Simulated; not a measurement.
# Ta2O7SrLi2, a composed functional: a self-consistent calculation at fixed positions

Program: an electronic-structure code (development build), plane waves with its own PAW datasets. The cell is disordered. It was generated, and needn't be a real material.

## Input

Lengths are in Å, energies in eV and positions fractional. Keys for the starting density, mixing and convergence are left out.

```yaml
crystal:
  lattice:
    - [5.159372, -0.217754, -0.271604]
    - [-0.539489, 5.147694, -0.095167]
    - [-0.260951, 0.057556, 5.411225]
  atoms:
    - { symbol: Ta, position: [0.526042, 0.145906, 0.090485] }
    - { symbol: Ta, position: [0.146823, 0.050915, 0.646685] }
    - { symbol: O, position: [0.569727, 0.172407, 0.520014] }
    - { symbol: O, position: [0.86949, 0.963088, 0.954174] }
    - { symbol: O, position: [0.408767, 0.742275, 0.879078] }
    - { symbol: O, position: [0.137856, 0.495371, 0.641648] }
    - { symbol: O, position: [0.429341, 0.425155, 0.597546] }
    - { symbol: O, position: [0.617829, 0.949887, 0.733985] }
    - { symbol: Sr, position: [0.070528, 0.463906, 0.087522] }
    - { symbol: O, position: [0.865936, 0.316272, 0.462981] }
    - { symbol: Li, position: [0.79203, 0.627966, 0.664518] }
    - { symbol: Li, position: [0.442497, 0.769439, 0.412137] }
kpoints:
  mp_grid: { grid: [4, 4, 4], shift: [0.5, 0.5, 0.0] }
magnetization:
  spin_polarized: false
scf:
  occupations: { method: cold, width: 0.1089 }
  lower_state_search: "off"
hamiltonian:
  pseudopotentials: { kind: paw }
  xc: { exchange: r2scan, correlation: pbesol }
basis:
  ecutwfc: 500
```

## Result

- Free energy: -27853.1367 eV per cell, -2321.0947 eV per atom (its zero depends on the PAW datasets)
- Energy extrapolated to zero smearing: -27853.1368 eV per cell
- Valence electrons: 84
- k-points at the start of the run: 32
- Spin: not polarised

Electrons near each atom are the smooth valence density's integral over a sphere (radii in Å: Ta 1.40, O 0.95, Sr 1.40, Li 1.40). The spheres may overlap, only waves up to 11 Å⁻¹ are summed, and the values aren't ionic charges.

| Atom | Electrons |
|---|---|
| Ta 1 | 11.00 |
| Ta 2 | 10.96 |
| O 3 | 5.71 |
| O 4 | 5.62 |
| O 5 | 5.61 |
| O 6 | 5.65 |
| O 7 | 5.63 |
| O 8 | 5.66 |
| Sr 9 | 8.21 |
| O 10 | 5.65 |
| Li 11 | 3.43 |
| Li 12 | 3.25 |

Long-wave Fourier components of the smooth valence density, as its integral over the cell times exp(-iG·r), in electrons:

| h k l | d, Å | Re | Im |
|---|---|---|---|
| 0 0 1 | 5.389 | -4.20 | 17.0 |
| 0 1 0 | 5.121 | 7.23 | -12.5 |
| 1 0 0 | 5.090 | -6.30 | -3.59 |
| 1 -1 0 | 3.906 | -11.4 | 6.99 |
| 1 0 -1 | 3.905 | -5.47 | 2.06 |
| 0 1 -1 | 3.746 | 12.0 | 2.48 |
| 0 1 1 | 3.680 | -0.92 | 12.4 |
| 1 0 1 | 3.525 | 4.19 | 1.68 |
| 1 1 0 | 3.372 | -5.16 | 7.23 |
| 1 -1 -1 | 3.265 | 2.26 | -4.70 |
| 1 -1 1 | 3.069 | -7.03 | 13.0 |
| 1 1 -1 | 2.967 | -6.42 | 5.64 |
| 1 1 1 | 2.762 | -2.68 | 7.18 |
| 0 0 2 | 2.695 | 10.7 | -15.6 |

This state isn't known to be the ground state.
